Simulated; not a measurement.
# C2NSiH9, PBE: a self-consistent calculation at fixed positions

Program: an electronic-structure code (development build), plane waves with its own PAW datasets. The system is an isolated atom, molecule or cluster in a periodic box.

## Input

Lengths are in Å, energies in eV and positions fractional. Keys for the starting density, mixing and convergence are left out.

```yaml
crystal:
  lattice:
    - [15.948738, 0.0, 0.0]
    - [0.0, 15.059641, 0.0]
    - [0.0, 0.0, 15.625828]
  atoms:
    - { symbol: C, position: [0.511142623, 0.44057728, 0.586240512] }
    - { symbol: "N", position: [0.483938012, 0.513378576, 0.529233289] }
    - { symbol: C, position: [0.412222713, 0.474828917, 0.473598804] }
    - { symbol: Si, position: [0.573763634, 0.531416543, 0.457847992] }
    - { symbol: H, position: [0.562778986, 0.46026647, 0.625578745] }
    - { symbol: H, position: [0.525414518, 0.38270929, 0.550764057] }
    - { symbol: H, position: [0.459879042, 0.429535551, 0.631157813] }
    - { symbol: H, position: [0.432115292, 0.41572281, 0.44940436] }
    - { symbol: H, position: [0.400298428, 0.52659073, 0.432352696] }
    - { symbol: H, position: [0.361374338, 0.464742419, 0.517318788] }
    - { symbol: H, position: [0.638625662, 0.468726998, 0.474579298] }
    - { symbol: H, position: [0.545691448, 0.517035998, 0.368842187] }
    - { symbol: H, position: [0.601358103, 0.61729071, 0.467415208] }
kpoints:
  mp_grid: { grid: [1, 1, 1], shift: [0.0, 0.0, 0.0] }
magnetization:
  spin_polarized: false
scf:
  occupations: { method: fixed }
  lower_state_search: "off"
hamiltonian:
  pseudopotentials: { kind: paw }
  xc: pbe
basis:
  ecutwfc: 420
```

## Result

- Free energy: -1664.9571 eV per cell, -128.0736 eV per atom (its zero depends on the PAW datasets)
- Valence electrons: 26
- k-points at the start of the run: 1
- Spin: not polarised

Electrons near each atom are the smooth valence density's integral over a sphere (radii in Å: C 1.06, N 1.02, Si 1.40, H 0.66). The spheres may overlap, only waves up to 11 Å⁻¹ are summed, and the values aren't ionic charges.

| Atom | Electrons |
|---|---|
| C 1 | 4.75 |
| N 2 | 5.25 |
| C 3 | 4.74 |
| Si 4 | 4.41 |
| H 5 | 0.91 |
| H 6 | 0.93 |
| H 7 | 0.88 |
| H 8 | 0.98 |
| H 9 | 0.96 |
| H 10 | 0.91 |
| H 11 | 0.77 |
| H 12 | 0.74 |
| H 13 | 0.80 |

Long-wave Fourier components of the smooth valence density, as its integral over the cell times exp(-iG·r), in electrons:

| h k l | d, Å | Re | Im |
|---|---|---|---|
| 1 0 0 | 15.949 | -23.1 | -0.40 |
| 0 0 1 | 15.626 | -23.5 | 1.34 |
| 0 1 0 | 15.060 | -24.1 | -2.11 |
| 1 0 1 | 11.162 | 20.9 | -1.07 |
| 1 0 -1 | 11.162 | 20.7 | 2.20 |
| 1 1 0 | 10.950 | 20.5 | 2.59 |
| 1 -1 0 | 10.950 | 22.4 | -1.43 |
| 0 1 1 | 10.843 | 23.3 | 0.57 |
| 0 1 -1 | 10.843 | 20.3 | 2.87 |
| 1 1 1 | 8.967 | -19.9 | -0.63 |
| 1 1 -1 | 8.967 | -16.9 | -4.09 |
| 1 -1 1 | 8.967 | -18.8 | 2.02 |
| 1 -1 -1 | 8.967 | -21.5 | -0.23 |
| 2 0 0 | 7.974 | 16.0 | 0.76 |

This state isn't known to be the ground state.
